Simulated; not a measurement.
# WOCl4, r2SCANh: a self-consistent calculation at fixed positions

Program: an electronic-structure code (development build), plane waves with its own PAW datasets. The cell is strained, with displaced atoms. It was generated, and needn't be a real material.

## Input

Lengths are in Å, energies in eV and positions fractional. Keys for the starting density, mixing and convergence are left out.

```yaml
crystal:
  lattice:
    - [-0.011593, 0.000341, 4.096139]
    - [4.257372, -4.307412, 2.035404]
    - [4.262154, 4.300602, -2.060011]
  atoms:
    - { symbol: W, position: [0.989524, 0.022132, 0.994374] }
    - { symbol: O, position: [0.489068, 0.975506, 0.975881] }
    - { symbol: Cl, position: [0.288903, 0.820673, 0.321563] }
    - { symbol: Cl, position: [0.134268, 0.714912, 0.784993] }
    - { symbol: Cl, position: [0.850999, 0.159619, 0.698939] }
    - { symbol: Cl, position: [0.031384, 0.286556, 0.195413] }
kpoints:
  mp_grid: { grid: [3, 2, 2], shift: [0, 0, 0] }
magnetization:
  spin_polarized: false
scf:
  occupations: { method: fermi_dirac }
hamiltonian:
  pseudopotentials: { kind: paw }
  xc: r2scanh
basis:
  ecutwfc: 500
```

## Result

The hybrid ran on the mesh above. Its free energy and density were then corrected to a 5×3×3 mesh, by adding the change that an r2SCAN run showed between the two meshes.

- Free energy: -15299.4783 eV per cell, -2549.9131 eV per atom (its zero depends on the PAW datasets)
- Valence electrons: 48
- k-points at the start of the run: 8
- Spin: not polarised

Electrons near each atom are the smooth valence density's integral over a sphere (radii in Å: W 1.40, O 0.95, Cl 1.28). The spheres may overlap, only waves up to 11 Å⁻¹ are summed, and the values aren't ionic charges.

| Atom | Electrons |
|---|---|
| W 1 | 13.14 |
| O 2 | 5.67 |
| Cl 3 | 6.26 |
| Cl 4 | 6.32 |
| Cl 5 | 6.54 |
| Cl 6 | 6.50 |

Long-wave Fourier components of the smooth valence density, as the integral over the cell of the density times exp(-iG·r), in electrons:

| h k l | d, Å | Re | Im |
|---|---|---|---|
| 0 1 0 | 6.060 | 19.9 | -0.04 |
| 0 0 1 | 6.051 | 15.9 | 1.77 |
| 0 1 -1 | 4.304 | 13.5 | -3.43 |
| 0 1 1 | 4.260 | 10.8 | -0.17 |
| 1 0 -1 | 3.700 | 10.3 | -1.90 |
| 1 0 0 | 3.699 | 12.4 | -4.74 |
| 1 1 -1 | 3.699 | 10.3 | -5.83 |
| 1 1 0 | 3.683 | 12.3 | -5.25 |
| 0 2 0 | 3.030 | 1.09 | -1.15 |
| 0 0 2 | 3.025 | 0.38 | 1.87 |
| 1 -1 0 | 2.807 | -4.75 | 5.57 |
| 1 1 -2 | 2.805 | -1.04 | -1.05 |
| 1 -1 -1 | 2.801 | 2.24 | 3.18 |
| 1 2 -1 | 2.799 | -5.29 | 0.09 |

This state isn't known to be the ground state.
